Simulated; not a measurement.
# Lu2H4Sc2N2, a composed functional: a self-consistent calculation at fixed positions

Program: an electronic-structure code (development build), plane waves with its own PAW datasets. The cell is a stack of two films. It was generated, and needn't be a real material.

## Input

Lengths are in Å, energies in eV and positions fractional. Keys for the starting density, mixing and convergence are left out.

```yaml
crystal:
  lattice:
    - [3.354842, -0.006403, -0.009927]
    - [1.682966, -2.910371, -0.00164]
    - [-0.034061, -0.013167, 11.485314]
  atoms:
    - { symbol: Lu, position: [0.754576, 0.580377, 0.131175] }
    - { symbol: Lu, position: [0.115964, 0.931232, 0.425317] }
    - { symbol: H, position: [0.117745, 0.943661, 0.208801] }
    - { symbol: H, position: [0.455601, 0.276015, 0.489552] }
    - { symbol: H, position: [0.438262, 0.26812, 0.073771] }
    - { symbol: H, position: [0.788441, 0.618478, 0.351156] }
    - { symbol: Sc, position: [0.135109, 0.374006, 0.708724] }
    - { symbol: Sc, position: [0.391752, 0.74213, 0.915795] }
    - { symbol: "N", position: [0.431034, 0.697345, 0.6179] }
    - { symbol: "N", position: [0.751951, 0.092309, 0.816418] }
kpoints:
  mp_grid: { grid: [6, 6, 2], shift: [0.5, 0.0, 0.0] }
magnetization:
  spin_polarized: false
scf:
  occupations: { method: fermi_dirac }
  lower_state_search: "off"
hamiltonian:
  pseudopotentials: { kind: paw }
  xc: { exchange: rpw86, correlation: pbe }
basis:
  ecutwfc: 420
```

## Result

- Free energy: -34765.0693 eV per cell, -3476.5069 eV per atom (its zero depends on the PAW datasets)
- Energy extrapolated to zero smearing: -34765.0242 eV per cell
- Valence electrons: 86
- k-points at the start of the run: 36
- Spin: not polarised

Electrons near each atom are the smooth valence density's integral over a sphere (radii in Å: Lu 1.40, H 0.66, Sc 1.40, N 1.02). The spheres may overlap, only waves up to 11 Å⁻¹ are summed, and the values aren't ionic charges.

| Atom | Electrons |
|---|---|
| Lu 1 | 23.16 |
| Lu 2 | 23.02 |
| H 3 | 0.72 |
| H 4 | 0.72 |
| H 5 | 0.74 |
| H 6 | 0.73 |
| Sc 7 | 9.96 |
| Sc 8 | 9.85 |
| N 9 | 4.79 |
| N 10 | 4.89 |

Long-wave Fourier components of the smooth valence density, as its integral over the cell times exp(-iG·r), in electrons:

| h k l | d, Å | Re | Im |
|---|---|---|---|
| 0 0 1 | 11.485 | -0.88 | -7.70 |
| 0 0 2 | 5.743 | 5.62 | -2.25 |
| 0 0 3 | 3.828 | -15.0 | -27.8 |
| 1 1 0 | 2.911 | 9.63 | -22.6 |
| 0 1 0 | 2.907 | -2.31 | 17.7 |
| 1 0 0 | 2.901 | 8.65 | -1.21 |
| 0 0 4 | 2.871 | -25.3 | 24.9 |
| 1 1 -1 | 2.824 | -3.41 | -4.84 |
| 0 1 1 | 2.820 | -10.0 | 3.57 |
| 1 1 1 | 2.819 | -27.1 | -7.95 |
| 1 0 -1 | 2.817 | -24.5 | 27.5 |
| 0 1 -1 | 2.817 | -29.8 | 1.14 |
| 1 0 1 | 2.808 | -1.98 | 13.9 |
| 1 1 -2 | 2.600 | 24.1 | -28.9 |

This state isn't known to be the ground state.
